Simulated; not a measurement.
# Dy4Si4Al, PBE: a self-consistent calculation at fixed positions

Program: an electronic-structure code (development build), plane waves with its own PAW datasets. The cell is a crystal's, with a point defect. It was generated, and needn't be a real material.

## Input

Lengths are in Å, energies in eV and positions fractional. Keys for the starting density, mixing and convergence are left out.

```yaml
crystal:
  lattice:
    - [6.857129, 0.012553, 0.043494]
    - [0.012553, 6.778916, 0.000959]
    - [0.02659, 0.000586, 4.173167]
  atoms:
    - { symbol: Dy, position: [0.162799, 0.662161, 0.4644] }
    - { symbol: Dy, position: [0.332736, 0.184399, 0.488588] }
    - { symbol: Dy, position: [0.803805, 0.337013, 0.535605] }
    - { symbol: Dy, position: [0.669371, 0.808157, 0.504401] }
    - { symbol: Si, position: [0.638508, 0.118642, 0.996205] }
    - { symbol: Si, position: [0.877608, 0.610996, 0.990315] }
    - { symbol: Si, position: [0.374324, 0.883636, 0.957816] }
    - { symbol: Si, position: [0.146634, 0.352028, 0.993986] }
    - { symbol: Al, position: [0.989691, 0.973273, 0.960521] }
kpoints:
  mp_grid: { grid: [3, 3, 4], shift: [0.5, 0.0, 0.5] }
magnetization:
  spin_polarized: false
scf:
  occupations: { method: fermi_dirac }
  lower_state_search: "off"
hamiltonian:
  pseudopotentials: { kind: paw }
  xc: pbe
basis:
  ecutwfc: 420
```

## Result

- Free energy: -45491.8937 eV per cell, -5054.6549 eV per atom (its zero depends on the PAW datasets)
- Energy extrapolated to zero smearing: -45490.4473 eV per cell
- Valence electrons: 99
- k-points at the start of the run: 18
- Spin: not polarised

Electrons near each atom are the smooth valence density's integral over a sphere (radii in Å: Dy 1.40, Si 1.40, Al 1.40). The spheres may overlap, only waves up to 11 Å⁻¹ are summed, and the values aren't ionic charges.

| Atom | Electrons |
|---|---|
| Dy 1 | 18.01 |
| Dy 2 | 18.06 |
| Dy 3 | 18.05 |
| Dy 4 | 18.02 |
| Si 5 | 3.49 |
| Si 6 | 3.52 |
| Si 7 | 3.42 |
| Si 8 | 3.41 |
| Al 9 | 2.07 |

Long-wave Fourier components of the smooth valence density, as its integral over the cell times exp(-iG·r), in electrons:

| h k l | d, Å | Re | Im |
|---|---|---|---|
| 1 0 0 | 6.857 | -0.12 | 1.73 |
| 0 1 0 | 6.779 | -2.53 | 0.10 |
| 1 1 0 | 4.830 | -18.2 | 1.56 |
| 1 -1 0 | 4.812 | -15.1 | -4.02 |
| 0 0 1 | 4.173 | -50.7 | 0.53 |
| 1 0 1 | 3.585 | -3.93 | -1.62 |
| 0 1 1 | 3.554 | 8.19 | -0.20 |
| 0 1 -1 | 3.553 | 0.70 | -0.63 |
| 1 0 -1 | 3.545 | 9.34 | -1.02 |
| 2 0 0 | 3.428 | -31.4 | -3.24 |
| 0 2 0 | 3.389 | -31.2 | -0.78 |
| 1 1 1 | 3.172 | 15.7 | 0.17 |
| 1 -1 1 | 3.166 | 7.28 | 2.55 |
| 1 1 -1 | 3.143 | 5.09 | -2.07 |

This state isn't known to be the ground state.
